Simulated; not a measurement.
# Pr2Hg2, PBE: a self-consistent calculation at fixed positions

Program: an electronic-structure code (development build), plane waves with its own PAW datasets. The cell is strained, with displaced atoms. It was generated, and needn't be a real material.

## Input

Lengths are in Å, energies in eV and positions fractional. Keys for the starting density, mixing and convergence are left out.

```yaml
crystal:
  lattice:
    - [7.757736, -0.005291, -0.14766]
    - [-0.002646, 3.913686, -0.052996]
    - [-0.07383, -0.052996, 3.927354]
  atoms:
    - { symbol: Pr, position: [0.25233, 0.460838, 0.597613], spin: 2.0 }
    - { symbol: Pr, position: [0.752108, 0.600591, 0.522695], spin: -2.0 }
    - { symbol: Hg, position: [0.033996, 0.941936, 0.941533] }
    - { symbol: Hg, position: [0.455144, 0.960434, 0.058158] }
kpoints:
  mp_grid: { grid: [3, 5, 5], shift: [0.5, 0.5, 0.5] }
magnetization:
  spin_polarized: true
scf:
  occupations: { method: gaussian, width: 0.0555 }
hamiltonian:
  pseudopotentials: { kind: paw }
  xc: pbe
basis:
  ecutwfc: 420
```

## Result

- Free energy: -41496.9883 eV per cell, -10374.2471 eV per atom (its zero depends on the PAW datasets)
- Energy extrapolated to zero smearing: -41496.9751 eV per cell
- Valence electrons: 66
- k-points at the start of the run: 38
- Spin: collinear
- Total spin moment of the cell: about -0.2 μB

Electrons near each atom are the smooth valence density's integral over a sphere (radii in Å: Pr 1.40, Hg 1.40). The spheres may overlap, only waves up to 11 Å⁻¹ are summed, and the values aren't ionic charges. The spin moments are the program's own, from other spheres that don't overlap.

| Atom | Electrons | Spin moment, μB |
|---|---|---|
| Pr 1 | 10.50 | 2.22 |
| Pr 2 | 10.41 | -2.38 |
| Hg 3 | 18.71 | 0.01 |
| Hg 4 | 18.67 | 0.01 |

Long-wave Fourier components of the smooth valence density, as its integral over the cell times exp(-iG·r), in electrons:

| h k l | d, Å | Re | Im |
|---|---|---|---|
| 1 0 0 | 7.754 | 0.30 | -9.10 |
| 0 0 1 | 3.924 | 14.3 | 5.60 |
| 0 1 0 | 3.913 | 15.0 | 11.7 |
| 2 0 0 | 3.877 | 11.1 | 2.22 |
| 1 0 -1 | 3.556 | -2.51 | -17.5 |
| 1 -1 0 | 3.496 | 3.41 | -7.09 |
| 1 1 0 | 3.490 | -3.89 | -3.75 |
| 1 0 1 | 3.449 | 2.79 | 2.15 |
| 2 0 -1 | 2.812 | 24.7 | 4.46 |
| 0 1 -1 | 2.809 | 29.2 | 8.17 |
| 2 -1 0 | 2.757 | 28.0 | -3.16 |
| 2 1 0 | 2.751 | 28.2 | 5.68 |
| 0 1 1 | 2.734 | 27.9 | 1.14 |
| 2 0 1 | 2.707 | 31.1 | -2.14 |

This state isn't known to be the ground state. An open f shell has many self-consistent states, and a run often ends in a higher one.
